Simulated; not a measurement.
# Mg2Bi2Ca, PBE with spin-orbit coupling: a self-consistent calculation at fixed positions

Program: an electronic-structure code (development build), plane waves with its own PAW datasets. The cell matches entry 7221203 of the Crystallography Open Database, at 1.030 times its volume per atom.

## Input

Lengths are in Å, energies in eV and positions fractional. Keys for the starting density, mixing and convergence are left out.

```yaml
crystal:
  lattice:
    - [4.7762276, 0.0, 0.0]
    - [-2.3881138, 4.13633427, 0.0]
    - [0.0, 0.0, 7.75505876]
  atoms:
    - { symbol: Mg, position: [0.3333, 0.6667, 0.6299] }
    - { symbol: Mg, position: [0.6667, 0.3333, 0.3701] }
    - { symbol: Bi, position: [0.3333, 0.6667, 0.2422] }
    - { symbol: Bi, position: [0.6667, 0.3333, 0.7578] }
    - { symbol: Ca, position: [0.0, 0.0, 0.0] }
kpoints:
  mp_grid: { grid: [4, 4, 3], shift: [0.0, 0.0, 0.5] }
magnetization:
  noncollinear: true
  spin_orbit: true
scf:
  occupations: { method: cold, width: 0.211 }
hamiltonian:
  pseudopotentials: { kind: paw_fr }
  xc: pbe
basis:
  ecutwfc: 420
```

## Result

- Free energy: -30543.9875 eV per cell, -6108.7975 eV per atom (its zero depends on the PAW datasets)
- Energy extrapolated to zero smearing: -30543.9871 eV per cell
- Valence electrons: 60
- k-points at the start of the run: 17
- Spin: spinor wavefunctions, with every site's spin moment under 0.01 μB

Electrons near each atom are the smooth valence density's integral over a sphere (radii in Å: Mg 1.40, Bi 1.40, Ca 1.40). The spheres may overlap, only waves up to 11 Å⁻¹ are summed, and the values aren't ionic charges.

| Atom | Electrons |
|---|---|
| Mg 1 | 8.84 |
| Mg 2 | 8.84 |
| Bi 3 | 13.08 |
| Bi 4 | 13.08 |
| Ca 5 | 8.35 |

Long-wave Fourier components of the smooth valence density, as its integral over the cell times exp(-iG·r), in electrons:

| h k l | d, Å | Re | Im |
|---|---|---|---|
| 0 0 1 | 7.755 | -2.53 | 0.00 |
| 1 -1 0 | 4.136 | -11.6 | 0.00 |
| 0 1 0 | 4.136 | -11.6 | 0.00 |
| 1 0 0 | 4.136 | -11.6 | 0.00 |
| 0 0 2 | 3.877 | -14.3 | 0.00 |
| 1 -1 1 | 3.650 | 18.2 | 0.00 |
| 1 -1 -1 | 3.650 | 4.19 | 0.00 |
| 0 1 1 | 3.650 | 18.2 | 0.00 |
| 0 1 -1 | 3.650 | 4.18 | 0.00 |
| 1 0 1 | 3.650 | 4.18 | 0.00 |
| 1 0 -1 | 3.650 | 18.2 | 0.00 |
| 1 -1 2 | 2.829 | 26.2 | 0.00 |
| 0 1 2 | 2.829 | 26.2 | 0.00 |
| 0 1 -2 | 2.829 | -0.03 | 0.00 |

This state isn't known to be the ground state.
